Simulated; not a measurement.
# P15Sc16, r2SCAN: a self-consistent calculation at fixed positions

Program: an electronic-structure code (development build), plane waves with its own PAW datasets. The cell is a crystal's, with a point defect. It was generated, and needn't be a real material.

## Input

Lengths are in Å, energies in eV and positions fractional. Keys for the starting density, mixing and convergence are left out.

```yaml
crystal:
  lattice:
    - [-5.19459, 10.728015, 5.140462]
    - [0.200421, -5.27963, 5.172129]
    - [4.815869, 5.142834, 0.063625]
  atoms:
    - { symbol: P, position: [0.376165, 0.639295, 0.876213] }
    - { symbol: P, position: [0.38245, 0.127938, 0.383814] }
    - { symbol: P, position: [0.607799, 0.869438, 0.113965] }
    - { symbol: P, position: [0.630666, 0.376195, 0.633085] }
    - { symbol: P, position: [0.881164, 0.125535, 0.366707] }
    - { symbol: P, position: [0.875051, 0.145591, 0.897432] }
    - { symbol: P, position: [0.868657, 0.629639, 0.883764] }
    - { symbol: P, position: [0.897722, 0.619553, 0.36223] }
    - { symbol: P, position: [0.117078, 0.372338, 0.597668] }
    - { symbol: P, position: [0.113923, 0.363558, 0.123691] }
    - { symbol: P, position: [0.132048, 0.886824, 0.126645] }
    - { symbol: P, position: [0.123958, 0.846784, 0.577078] }
    - { symbol: P, position: [0.366782, 0.621007, 0.348731] }
    - { symbol: P, position: [0.369873, 0.122073, 0.85512] }
    - { symbol: P, position: [0.614663, 0.37551, 0.140849] }
    - { symbol: Sc, position: [0.989719, 0.002688, 0.993366] }
    - { symbol: Sc, position: [0.998424, 0.496425, 0.497804] }
    - { symbol: Sc, position: [0.249397, 0.256969, 0.230506] }
    - { symbol: Sc, position: [0.254268, 0.748261, 0.74961] }
    - { symbol: Sc, position: [0.506743, 0.50091, 0.487367] }
    - { symbol: Sc, position: [0.50054, 0.511516, 0.049426] }
    - { symbol: Sc, position: [0.486529, 0.019296, 0.997777] }
    - { symbol: Sc, position: [0.516299, 0.987019, 0.490596] }
    - { symbol: Sc, position: [0.747714, 0.728829, 0.723622] }
    - { symbol: Sc, position: [0.751708, 0.738019, 0.238927] }
    - { symbol: Sc, position: [0.756464, 0.236573, 0.248018] }
    - { symbol: Sc, position: [0.746501, 0.269672, 0.746517] }
    - { symbol: Sc, position: [0.999968, 0.997727, 0.504791] }
    - { symbol: Sc, position: [0.005852, 0.503283, 0.967979] }
    - { symbol: Sc, position: [0.249795, 0.249975, 0.750282] }
    - { symbol: Sc, position: [0.270542, 0.766, 0.236001] }
kpoints:
  mp_grid: { grid: [2, 3, 3], shift: [0.5, 0.0, 0.0] }
magnetization:
  spin_polarized: false
scf:
  occupations: { method: methfessel_paxton, width: 0.0709 }
  lower_state_search: "off"
hamiltonian:
  pseudopotentials: { kind: paw }
  xc: r2scan
basis:
  ecutwfc: 500
```

## Result

- Free energy: -45679.7313 eV per cell, -1473.5397 eV per atom (its zero depends on the PAW datasets)
- Energy extrapolated to zero smearing: -45679.7310 eV per cell
- Valence electrons: 251
- k-points at the start of the run: 9
- Spin: not polarised

Electrons near each atom are the smooth valence density's integral over a sphere (radii in Å: P 1.39, Sc 1.40). The spheres may overlap, only waves up to 11 Å⁻¹ are summed, and the values aren't ionic charges.

| Atom | Electrons |
|---|---|
| P 1 | 4.90 |
| P 2 | 4.87 |
| P 3 | 4.86 |
| P 4 | 4.91 |
| P 5 | 4.90 |
| P 6 | 4.89 |
| P 7 | 4.97 |
| P 8 | 4.85 |
| P 9 | 4.92 |
| P 10 | 4.83 |
| P 11 | 4.79 |
| P 12 | 4.80 |
| P 13 | 5.07 |
| P 14 | 4.91 |
| P 15 | 5.03 |
| Sc 16 | 9.82 |
| Sc 17 | 10.03 |
| Sc 18 | 9.84 |
| Sc 19 | 9.76 |
| Sc 20 | 9.76 |
| Sc 21 | 10.02 |
| Sc 22 | 9.77 |
| Sc 23 | 9.72 |
| Sc 24 | 9.62 |
| Sc 25 | 9.64 |
| Sc 26 | 9.80 |
| Sc 27 | 9.73 |
| Sc 28 | 9.81 |
| Sc 29 | 9.83 |
| Sc 30 | 9.69 |
| Sc 31 | 10.00 |

Long-wave Fourier components of the smooth valence density, as the integral over the cell of the density times exp(-iG·r), in electrons:

| h k l | d, Å | Re | Im |
|---|---|---|---|
| 1 0 0 | 12.007 | 2.41 | -3.05 |
| 0 1 0 | 6.297 | -5.31 | -2.68 |
| 1 -1 1 | 6.199 | 6.93 | -1.51 |
| 1 -1 0 | 6.082 | -1.79 | -3.96 |
| 2 0 0 | 6.003 | 2.57 | 6.55 |
| 0 0 1 | 5.980 | 3.03 | -6.82 |
| 1 0 1 | 5.867 | -1.87 | 5.19 |
| 0 1 -1 | 5.768 | 0.65 | 2.64 |
| 2 -1 1 | 5.281 | -3.19 | 7.25 |
| 1 1 0 | 5.179 | 3.53 | -5.35 |
| 1 0 -1 | 4.954 | -3.66 | -7.89 |
| 2 -1 0 | 4.838 | 4.95 | 4.79 |
| 2 0 1 | 4.767 | -1.62 | 0.04 |
| 1 1 -1 | 4.566 | -2.22 | 1.53 |

This state isn't known to be the ground state.
